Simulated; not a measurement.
# P4Nd4Sn4, PBE: a self-consistent calculation at fixed positions

Program: an electronic-structure code (development build), plane waves with its own PAW datasets. The cell is disordered. It was generated, and needn't be a real material.

## Input

Lengths are in Å, energies in eV and positions fractional. Keys for the starting density, mixing and convergence are left out.

```yaml
crystal:
  lattice:
    - [7.250148, 1.269615, 3.645565]
    - [-0.568134, 6.260368, -0.033627]
    - [-0.8174, 0.239148, 6.560894]
  atoms:
    - { symbol: P, position: [0.707501, 0.547012, 0.245699] }
    - { symbol: P, position: [0.321575, 0.945152, 0.682865] }
    - { symbol: P, position: [0.331214, 0.384071, 0.035581] }
    - { symbol: P, position: [0.968076, 0.129056, 0.602579] }
    - { symbol: Nd, position: [0.223503, 0.414584, 0.655128] }
    - { symbol: Nd, position: [0.97042, 0.837468, 0.964972] }
    - { symbol: Nd, position: [0.550822, 0.748984, 0.929957] }
    - { symbol: Nd, position: [0.683305, 0.04666, 0.445089] }
    - { symbol: Sn, position: [0.144071, 0.752812, 0.326744] }
    - { symbol: Sn, position: [0.662961, 0.244129, 0.909377] }
    - { symbol: Sn, position: [0.360469, 0.081255, 0.289746] }
    - { symbol: Sn, position: [0.006199, 0.326725, 0.233794] }
kpoints:
  mp_grid: { grid: [3, 3, 3], shift: [0.0, 0.0, 0.5] }
magnetization:
  spin_polarized: false
scf:
  occupations: { method: fermi_dirac }
  lower_state_search: "off"
hamiltonian:
  pseudopotentials: { kind: paw }
  xc: pbe
basis:
  ecutwfc: 420
```

## Result

- Free energy: -56441.2090 eV per cell, -4703.4341 eV per atom (its zero depends on the PAW datasets)
- Energy extrapolated to zero smearing: -56440.0003 eV per cell
- Valence electrons: 132
- k-points at the start of the run: 14
- Spin: not polarised

Electrons near each atom are the smooth valence density's integral over a sphere (radii in Å: P 1.39, Nd 1.40, Sn 1.40). The spheres may overlap, only waves up to 11 Å⁻¹ are summed, and the values aren't ionic charges.

| Atom | Electrons |
|---|---|
| P 1 | 4.28 |
| P 2 | 4.42 |
| P 3 | 4.56 |
| P 4 | 4.47 |
| Nd 5 | 11.54 |
| Nd 6 | 11.55 |
| Nd 7 | 11.56 |
| Nd 8 | 11.56 |
| Sn 9 | 12.29 |
| Sn 10 | 12.28 |
| Sn 11 | 12.46 |
| Sn 12 | 12.28 |

Long-wave Fourier components of the smooth valence density, as its integral over the cell times exp(-iG·r), in electrons:

| h k l | d, Å | Re | Im |
|---|---|---|---|
| 1 0 0 | 7.720 | 2.33 | -6.84 |
| 0 1 0 | 6.269 | 12.4 | -7.64 |
| 0 0 1 | 6.229 | 6.31 | -13.9 |
| 1 0 1 | 5.910 | -12.1 | 3.34 |
| 1 1 0 | 5.019 | -3.41 | 11.3 |
| 1 -1 0 | 4.727 | -13.5 | 4.30 |
| 0 1 1 | 4.461 | -8.05 | 2.61 |
| 1 1 1 | 4.447 | -1.55 | 3.66 |
| 0 1 -1 | 4.377 | -6.08 | 12.6 |
| 1 0 -1 | 4.208 | 2.09 | 22.7 |
| 1 -1 1 | 4.168 | -1.43 | 4.30 |
| 2 0 1 | 3.921 | 23.0 | -4.81 |
| 2 0 0 | 3.860 | -0.78 | -16.3 |
| 1 1 -1 | 3.528 | 15.6 | -11.7 |

This state isn't known to be the ground state.
